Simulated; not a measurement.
# NiSnF6, PBE +U: a self-consistent calculation at fixed positions

Program: an electronic-structure code (development build), plane waves with its own PAW datasets. The cell is strained, with displaced atoms. It was generated, and needn't be a real material.

## Input

Lengths are in Å, energies in eV and positions fractional. Keys for the starting density, mixing and convergence are left out.

```yaml
crystal:
  lattice:
    - [2.614782, 4.502018, -0.002231]
    - [-2.571698, 4.477143, -0.001058]
    - [-2.587103, 1.482395, 4.65091]
  atoms:
    - { symbol: Ni, position: [0.498192, 0.020708, 0.492354] }
    - { symbol: Sn, position: [0.964727, 0.026675, 0.986314] }
    - { symbol: F, position: [0.406005, 0.576439, 0.20209] }
    - { symbol: F, position: [0.012476, 0.173016, 0.261419] }
    - { symbol: F, position: [0.793341, 0.800343, 0.228344] }
    - { symbol: F, position: [0.587326, 0.424676, 0.781791] }
    - { symbol: F, position: [0.994452, 0.77898, 0.763844] }
    - { symbol: F, position: [0.178579, 0.23057, 0.72841] }
kpoints:
  mp_grid: { grid: [4, 5, 4], shift: [0.5, 0.0, 0.5] }
magnetization:
  spin_polarized: true
scf:
  occupations: { method: cold, width: 0.1759 }
hamiltonian:
  pseudopotentials: { kind: paw }
  xc: pbe
  hubbard:
    projectors: all-electron-ortho-atomic
    sites: [{ species: Ni, l: d, u_eff: 6.19 }]
basis:
  ecutwfc: 420
```

## Result

- Free energy: -16711.3948 eV per cell, -2088.9244 eV per atom (its zero depends on the PAW datasets)
- Energy extrapolated to zero smearing: -16711.3948 eV per cell
- Valence electrons: 74
- k-points at the start of the run: 40
- Spin: collinear
- Total spin moment of the cell: about 2.0 μB

Electrons near each atom are the smooth valence density's integral over a sphere (radii in Å: Ni 1.38, Sn 1.40, F 0.96). The spheres may overlap, only waves up to 11 Å⁻¹ are summed, and the values aren't ionic charges. The spin moments are the program's own, from other spheres that don't overlap.

| Atom | Electrons | Spin moment, μB |
|---|---|---|
| Ni 1 | 16.37 | 1.84 |
| Sn 2 | 13.16 | 0.00 |
| F 3 | 6.68 | 0.02 |
| F 4 | 6.68 | 0.01 |
| F 5 | 6.75 | 0.01 |
| F 6 | 6.81 | 0.01 |
| F 7 | 6.65 | 0.02 |
| F 8 | 6.69 | 0.02 |

Eigenvalues of the Hubbard occupation matrices (spin up; spin down):

- Ni 1 3d: 1.00 1.00 1.00 1.00 1.00; 0.05 0.07 1.00 1.00 1.00

Long-wave Fourier components of the smooth valence density, as the integral over the cell of the density times exp(-iG·r), in electrons:

| h k l | d, Å | Re | Im |
|---|---|---|---|
| 0 0 1 | 4.651 | -1.64 | 0.28 |
| 1 0 0 | 4.290 | 1.22 | 1.89 |
| 1 1 0 | 4.275 | 0.51 | 3.08 |
| 0 1 1 | 4.259 | -1.73 | 0.22 |
| 1 0 -1 | 3.789 | 17.0 | 1.20 |
| 1 1 1 | 3.774 | 22.6 | 0.79 |
| 0 1 0 | 3.765 | 19.3 | -3.05 |
| 1 0 1 | 2.758 | 21.3 | 4.71 |
| 1 1 -1 | 2.755 | 25.9 | 0.48 |
| 0 1 2 | 2.751 | 24.8 | 0.25 |
| 2 1 0 | 2.603 | 5.35 | -0.11 |
| 1 -1 -1 | 2.593 | 4.12 | 4.40 |
| 1 2 1 | 2.582 | 7.94 | -3.97 |
| 1 0 -2 | 2.374 | -8.47 | -0.08 |

This state isn't known to be the ground state.
